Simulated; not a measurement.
# F6MoNa, a composed functional: a self-consistent calculation at fixed positions

Program: an electronic-structure code (development build), plane waves with its own PAW datasets. The cell is a slab in vacuum. It was generated, and needn't be a real material.

## Input

Lengths are in Å, energies in eV and positions fractional. Keys for the starting density, mixing and convergence are left out.

```yaml
crystal:
  lattice:
    - [5.570331, 0.0, 0.0]
    - [2.74027, -4.822011, 0.0]
    - [0.0, 0.0, 20.64715741]
  atoms:
    - { symbol: F, position: [0.822221, 0.247579, 0.41167895] }
    - { symbol: F, position: [0.443007, 0.456031, 0.53925781] }
    - { symbol: F, position: [0.441805, 0.043681, 0.53998236] }
    - { symbol: F, position: [0.823941, 0.822883, 0.41336333] }
    - { symbol: F, position: [0.252843, 0.818546, 0.41206108] }
    - { symbol: F, position: [0.003308, 0.473956, 0.53973864] }
    - { symbol: Mo, position: [0.304754, 0.323496, 0.58832105] }
    - { symbol: Na, position: [0.629301, 0.652392, 0.47757823] }
kpoints:
  mp_grid: { grid: [4, 4, 1], shift: [0.0, 0.5, 0.0] }
magnetization:
  spin_polarized: false
scf:
  occupations: { method: fermi_dirac }
  lower_state_search: "off"
hamiltonian:
  pseudopotentials: { kind: paw }
  xc: { exchange: slater, correlation: lyp }
efield:
  axis: 3
  dipole_correction: true
  amplitude: 0.192
basis:
  ecutwfc: 420
```

## Result

- Free energy: -10948.8129 eV per cell, -1368.6016 eV per atom (its zero depends on the PAW datasets)
- Energy extrapolated to zero smearing: -10948.4781 eV per cell
- Valence electrons: 65
- k-points at the start of the run: 8
- Spin: not polarised

Electrons near each atom are the smooth valence density's integral over a sphere (radii in Å: F 0.96, Mo 1.40, Na 1.40). The spheres may overlap, only waves up to 11 Å⁻¹ are summed, and the values aren't ionic charges.

| Atom | Electrons |
|---|---|
| F 1 | 6.35 |
| F 2 | 6.86 |
| F 3 | 6.83 |
| F 4 | 6.37 |
| F 5 | 6.36 |
| F 6 | 6.74 |
| Mo 7 | 14.62 |
| Na 8 | 8.48 |

Long-wave Fourier components of the smooth valence density, as the integral over the cell of the density times exp(-iG·r), in electrons:

| h k l | d, Å | Re | Im |
|---|---|---|---|
| 0 0 1 | 20.647 | -58.5 | -0.11 |
| 0 0 2 | 10.324 | 41.3 | -0.29 |
| 0 0 3 | 6.882 | -19.4 | 1.83 |
| 0 0 4 | 5.162 | -0.80 | -4.90 |
| 1 0 0 | 4.843 | -8.88 | -3.93 |
| 0 1 0 | 4.822 | -9.86 | -2.52 |
| 1 1 0 | 4.804 | -8.72 | 1.97 |
| 1 0 1 | 4.715 | 18.5 | -2.42 |
| 1 0 -1 | 4.715 | -0.87 | 8.42 |
| 0 1 1 | 4.696 | 19.2 | -4.61 |
| 0 1 -1 | 4.696 | 0.10 | 7.96 |
| 1 1 1 | 4.679 | 2.62 | -10.4 |
| 1 1 -1 | 4.679 | 14.2 | 8.67 |
| 1 0 2 | 4.385 | -25.2 | 8.45 |

This state isn't known to be the ground state.
